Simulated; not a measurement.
# BiC, a composed functional: a self-consistent calculation at fixed positions

Program: an electronic-structure code (development build), plane waves with its own PAW datasets. The system is an isolated atom, molecule or cluster in a periodic box.

## Input

Lengths are in Å, energies in eV and positions fractional. Keys for the starting density, mixing and convergence are left out.

```yaml
crystal:
  lattice:
    - [8.129908, 0.0, 0.0]
    - [0.0, 9.363079, 0.0]
    - [0.0, 0.0, 8.475234]
  atoms:
    - { symbol: Bi, position: [0.449741841, 0.420839355, 0.430657344], spin: 0.5 }
    - { symbol: C, position: [0.550258159, 0.579160645, 0.569342656], spin: 0.5 }
kpoints:
  mp_grid: { grid: [1, 1, 1], shift: [0.0, 0.0, 0.0] }
magnetization:
  spin_polarized: true
scf:
  occupations: { method: fermi_dirac, width: 0.0265 }
hamiltonian:
  pseudopotentials: { kind: paw }
  xc:
    exchange: { pbe: { weight: 1.0, kappa: 1.212, mu: 0.1232 } }
    correlation: { pbe: { weight: 1.0, beta: 0.0433 } }
basis:
  ecutwfc: 420
```

## Result

- Free energy: -12487.5798 eV per cell, -6243.7899 eV per atom (its zero depends on the PAW datasets)
- Energy extrapolated to zero smearing: -12487.5798 eV per cell
- Valence electrons: 19
- k-points at the start of the run: 1
- Spin: collinear
- Total spin moment of the cell: about 1.0 μB

Electrons near each atom are the smooth valence density's integral over a sphere (radii in Å: Bi 1.40, C 1.06). The spheres may overlap, only waves up to 11 Å⁻¹ are summed, and the values aren't ionic charges. The spin moments are the program's own, from other spheres that don't overlap.

| Atom | Electrons | Spin moment, μB |
|---|---|---|
| Bi 1 | 12.87 | -0.01 |
| C 2 | 3.21 | 0.82 |

Long-wave Fourier components of the smooth valence density, as its integral over the cell times exp(-iG·r), in electrons:

| h k l | d, Å | Re | Im |
|---|---|---|---|
| 0 1 0 | 9.363 | -15.5 | -4.63 |
| 0 0 1 | 8.475 | -15.7 | -4.02 |
| 1 0 0 | 8.130 | -16.3 | -2.94 |
| 0 1 1 | 6.283 | 9.76 | 7.15 |
| 0 1 -1 | 6.283 | 16.0 | 0.55 |
| 1 1 0 | 6.139 | 11.1 | 6.42 |
| 1 -1 0 | 6.139 | 15.7 | -1.60 |
| 1 0 1 | 5.867 | 11.6 | 5.95 |
| 1 0 -1 | 5.867 | 15.6 | -1.04 |
| 1 1 1 | 4.972 | -4.86 | -7.71 |
| 1 1 -1 | 4.972 | -13.7 | -3.02 |
| 1 -1 1 | 4.972 | -14.2 | -2.05 |
| 1 -1 -1 | 4.972 | -12.0 | 4.73 |
| 0 2 0 | 4.681 | 7.88 | 6.65 |

This state isn't known to be the ground state.
